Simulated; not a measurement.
# O8W2Co2C, r2SCAN +U: a self-consistent calculation at fixed positions

Program: an electronic-structure code (development build), plane waves with its own PAW datasets. The cell is a crystal's, with a point defect. It was generated, and needn't be a real material.

## Input

Lengths are in Å, energies in eV and positions fractional. Keys for the starting density, mixing and convergence are left out.

```yaml
crystal:
  lattice:
    - [4.783191, 0.00492, -0.008807]
    - [0.005992, 5.827802, -0.012756]
    - [-0.009338, -0.011106, 4.981641]
  atoms:
    - { symbol: O, position: [0.237069, 0.385149, 0.417712] }
    - { symbol: O, position: [0.734519, 0.37233, 0.107126] }
    - { symbol: O, position: [0.752385, 0.616499, 0.591209] }
    - { symbol: O, position: [0.267511, 0.631801, 0.900607] }
    - { symbol: W, position: [0.999705, 0.194751, 0.24039] }
    - { symbol: W, position: [0.997586, 0.819357, 0.759248] }
    - { symbol: O, position: [0.233647, 0.111205, 0.920145] }
    - { symbol: O, position: [0.788319, 0.1242, 0.571817] }
    - { symbol: O, position: [0.776985, 0.886294, 0.075075] }
    - { symbol: O, position: [0.224758, 0.887218, 0.433448] }
    - { symbol: Co, position: [0.508511, 0.670354, 0.260824] }
    - { symbol: Co, position: [0.508091, 0.323498, 0.765121] }
    - { symbol: C, position: [0.502994, 0.964336, 0.579064] }
kpoints:
  mp_grid: { grid: [4, 3, 4], shift: [0.0, 0.5, 0.5] }
magnetization:
  spin_polarized: false
scf:
  occupations: { method: fermi_dirac, width: 0.0152 }
  lower_state_search: "off"
hamiltonian:
  pseudopotentials: { kind: paw }
  xc: r2scan
  hubbard: { projectors: atomic, sites: [{ species: Co, l: d, u_eff: 5.23 }] }
basis:
  ecutwfc: 500
```

## Result

- Free energy: -35843.9970 eV per cell, -2757.2305 eV per atom (its zero depends on the PAW datasets)
- Energy extrapolated to zero smearing: -35843.9970 eV per cell
- Valence electrons: 114
- k-points at the start of the run: 24
- Spin: not polarised

Electrons near each atom are the smooth valence density's integral over a sphere (radii in Å: O 0.95, W 1.40, Co 1.39, C 1.06). The spheres may overlap, only waves up to 11 Å⁻¹ are summed, and the values aren't ionic charges.

| Atom | Electrons |
|---|---|
| O 1 | 5.74 |
| O 2 | 5.83 |
| O 3 | 5.73 |
| O 4 | 5.74 |
| W 5 | 13.30 |
| W 6 | 13.14 |
| O 7 | 5.74 |
| O 8 | 5.80 |
| O 9 | 5.74 |
| O 10 | 5.82 |
| Co 11 | 16.63 |
| Co 12 | 16.69 |
| C 13 | 3.60 |

Eigenvalues of the Hubbard occupation matrices (for one spin):

- Co 11 3d: 0.16 0.85 0.93 0.99 0.99
- Co 12 3d: 0.16 0.83 0.93 0.99 0.99

Long-wave Fourier components of the smooth valence density, as its integral over the cell times exp(-iG·r), in electrons:

| h k l | d, Å | Re | Im |
|---|---|---|---|
| 0 1 0 | 5.828 | -1.82 | 0.06 |
| 0 0 1 | 4.982 | -1.78 | 1.91 |
| 1 0 0 | 4.783 | -9.09 | 1.68 |
| 0 1 -1 | 3.795 | -6.63 | -4.71 |
| 0 1 1 | 3.778 | 5.09 | 0.68 |
| 1 1 0 | 3.701 | 19.9 | -2.04 |
| 1 -1 0 | 3.694 | 18.8 | 0.12 |
| 1 0 -1 | 3.457 | -0.31 | 1.46 |
| 1 0 1 | 3.444 | 2.20 | -1.29 |
| 1 1 -1 | 2.979 | 36.0 | 2.86 |
| 1 -1 -1 | 2.967 | -31.0 | -0.97 |
| 1 -1 1 | 2.967 | 36.4 | -4.40 |
| 1 1 1 | 2.963 | -30.9 | 2.96 |
| 0 2 0 | 2.914 | -19.6 | 1.27 |

This state isn't known to be the ground state.
